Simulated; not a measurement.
# Ge4S4, a composed functional: a self-consistent calculation at fixed positions

Program: an electronic-structure code (development build), plane waves with its own PAW datasets. The cell is a slab in vacuum. It was generated, and needn't be a real material.

## Input

Lengths are in Å, energies in eV and positions fractional. Keys for the starting density, mixing and convergence are left out.

```yaml
crystal:
  lattice:
    - [10.177286, 0.0, 0.0]
    - [-0.104723, 5.584239, 0.0]
    - [0.0, 0.0, 12.751261]
  atoms:
    - { symbol: Ge, position: [0.613724, 0.24279, 0.057033] }
    - { symbol: Ge, position: [0.870364, 0.753482, 0.061151] }
    - { symbol: Ge, position: [0.113132, 0.112813, 0.010699] }
    - { symbol: Ge, position: [0.367766, 0.601226, 0.01015] }
    - { symbol: S, position: [0.857514, 0.299917, 0.090944] }
    - { symbol: S, position: [0.637306, 0.810855, 0.097352] }
    - { symbol: S, position: [0.351186, 0.605517, 0.196835] }
    - { symbol: S, position: [0.156633, 0.104051, 0.189435] }
kpoints:
  mp_grid: { grid: [2, 3, 1], shift: [0.0, 0.5, 0.0] }
magnetization:
  spin_polarized: false
scf:
  occupations: { method: fermi_dirac }
  lower_state_search: "off"
hamiltonian:
  pseudopotentials: { kind: paw }
  xc: { exchange: { rpbe: 0.58, rpw86: 0.42 }, correlation: lda }
basis:
  ecutwfc: 420
```

## Result

- Free energy: -21095.8205 eV per cell, -2636.9776 eV per atom (its zero depends on the PAW datasets)
- Energy extrapolated to zero smearing: -21095.7393 eV per cell
- Valence electrons: 80
- k-points at the start of the run: 4
- Spin: not polarised

Electrons near each atom are the smooth valence density's integral over a sphere (radii in Å: Ge 1.40, S 1.32). The spheres may overlap, only waves up to 11 Å⁻¹ are summed, and the values aren't ionic charges.

| Atom | Electrons |
|---|---|
| Ge 1 | 12.46 |
| Ge 2 | 12.48 |
| Ge 3 | 12.54 |
| Ge 4 | 12.46 |
| S 5 | 5.19 |
| S 6 | 5.22 |
| S 7 | 5.04 |
| S 8 | 5.07 |

Long-wave Fourier components of the smooth valence density, as its integral over the cell times exp(-iG·r), in electrons:

| h k l | d, Å | Re | Im |
|---|---|---|---|
| 0 0 1 | 12.751 | 65.8 | -29.0 |
| 1 0 0 | 10.175 | -0.14 | -0.77 |
| 1 0 1 | 7.954 | 1.81 | 2.91 |
| 1 0 -1 | 7.954 | -1.39 | 2.03 |
| 0 0 2 | 6.376 | 39.3 | -36.1 |
| 0 1 0 | 5.584 | 0.61 | -0.80 |
| 1 0 2 | 5.403 | 11.2 | 4.45 |
| 1 0 -2 | 5.403 | -10.1 | 4.08 |
| 0 1 1 | 5.115 | 0.96 | -1.56 |
| 0 1 -1 | 5.115 | 0.21 | -0.63 |
| 2 0 0 | 5.088 | -3.06 | 0.26 |
| 1 -1 0 | 4.935 | 15.7 | 4.00 |
| 1 1 0 | 4.857 | 14.5 | -0.45 |
| 2 0 1 | 4.726 | -0.49 | 3.29 |

This state isn't known to be the ground state.
